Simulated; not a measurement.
# TbSe6AgP2, r2SCAN: a self-consistent calculation at fixed positions

Program: an electronic-structure code (development build), plane waves with its own PAW datasets. The cell is a known structure type with other elements put in, at an estimated volume. It was generated, and needn't be a real material.

## Input

Lengths are in Å, energies in eV and positions fractional. Keys for the starting density, mixing and convergence are left out.

```yaml
crystal:
  lattice:
    - [6.578291, 0.0, 0.0]
    - [3.289145, -5.717185, 0.0]
    - [2.096287, 0.0, -6.9345]
  atoms:
    - { symbol: Tb, position: [0.327, 0.346, 0.0] }
    - { symbol: Se, position: [0.3872, 0.6594, 0.7402] }
    - { symbol: Se, position: [0.9534, 0.6594, 0.2598] }
    - { symbol: Ag, position: [0.668, 0.664, 0.0] }
    - { symbol: Se, position: [0.7231, 0.0476, 0.7484] }
    - { symbol: Se, position: [0.2293, 0.0476, 0.2516] }
    - { symbol: P, position: [0.0511, 0.0, 0.8354] }
    - { symbol: P, position: [0.9489, 0.0, 0.1646] }
    - { symbol: Se, position: [0.5641, 0.3214, 0.2547] }
    - { symbol: Se, position: [0.1145, 0.3214, 0.7453] }
kpoints:
  mp_grid: { grid: [3, 3, 3], shift: [0.0, 0.5, 0.5] }
magnetization:
  spin_polarized: false
scf:
  occupations: { method: fermi_dirac }
  lower_state_search: standard
hamiltonian:
  pseudopotentials: { kind: paw }
  xc: r2scan
basis:
  ecutwfc: 500
```

## Result

- Free energy: -51947.6781 eV per cell, -5194.7678 eV per atom (its zero depends on the PAW datasets)
- Energy extrapolated to zero smearing: -51947.6651 eV per cell
- Valence electrons: 144
- k-points at the start of the run: 10
- Spin: not polarised

Electrons near each atom are the smooth valence density's integral over a sphere (radii in Å: Tb 1.40, Se 1.40, Ag 1.40, P 1.39). The spheres may overlap, only waves up to 11 Å⁻¹ are summed, and the values aren't ionic charges.

| Atom | Electrons |
|---|---|
| Tb 1 | 17.05 |
| Se 2 | 15.11 |
| Se 3 | 15.11 |
| Ag 4 | 17.85 |
| Se 5 | 15.09 |
| Se 6 | 15.09 |
| P 7 | 4.75 |
| P 8 | 4.75 |
| Se 9 | 15.05 |
| Se 10 | 15.05 |

Long-wave Fourier components of the smooth valence density, as its integral over the cell times exp(-iG·r), in electrons:

| h k l | d, Å | Re | Im |
|---|---|---|---|
| 0 0 1 | 6.934 | 35.3 | 0.00 |
| 0 1 0 | 5.717 | -11.0 | -8.84 |
| 1 0 0 | 5.516 | -8.99 | -8.48 |
| 1 1 0 | 5.516 | -8.99 | 8.48 |
| 1 0 1 | 4.974 | -10.1 | -3.72 |
| 1 1 1 | 4.974 | -10.1 | 3.72 |
| 0 1 1 | 4.411 | -12.3 | 0.68 |
| 0 1 -1 | 4.411 | -12.3 | 0.68 |
| 1 0 -1 | 3.866 | -12.7 | 5.25 |
| 1 1 -1 | 3.866 | -12.7 | -5.25 |
| 0 0 2 | 3.467 | -45.9 | 0.00 |
| 1 0 2 | 3.342 | -14.6 | 9.40 |
| 1 1 2 | 3.342 | -14.6 | -9.40 |
| 1 2 0 | 3.261 | 27.8 | -0.85 |

This state isn't known to be the ground state.
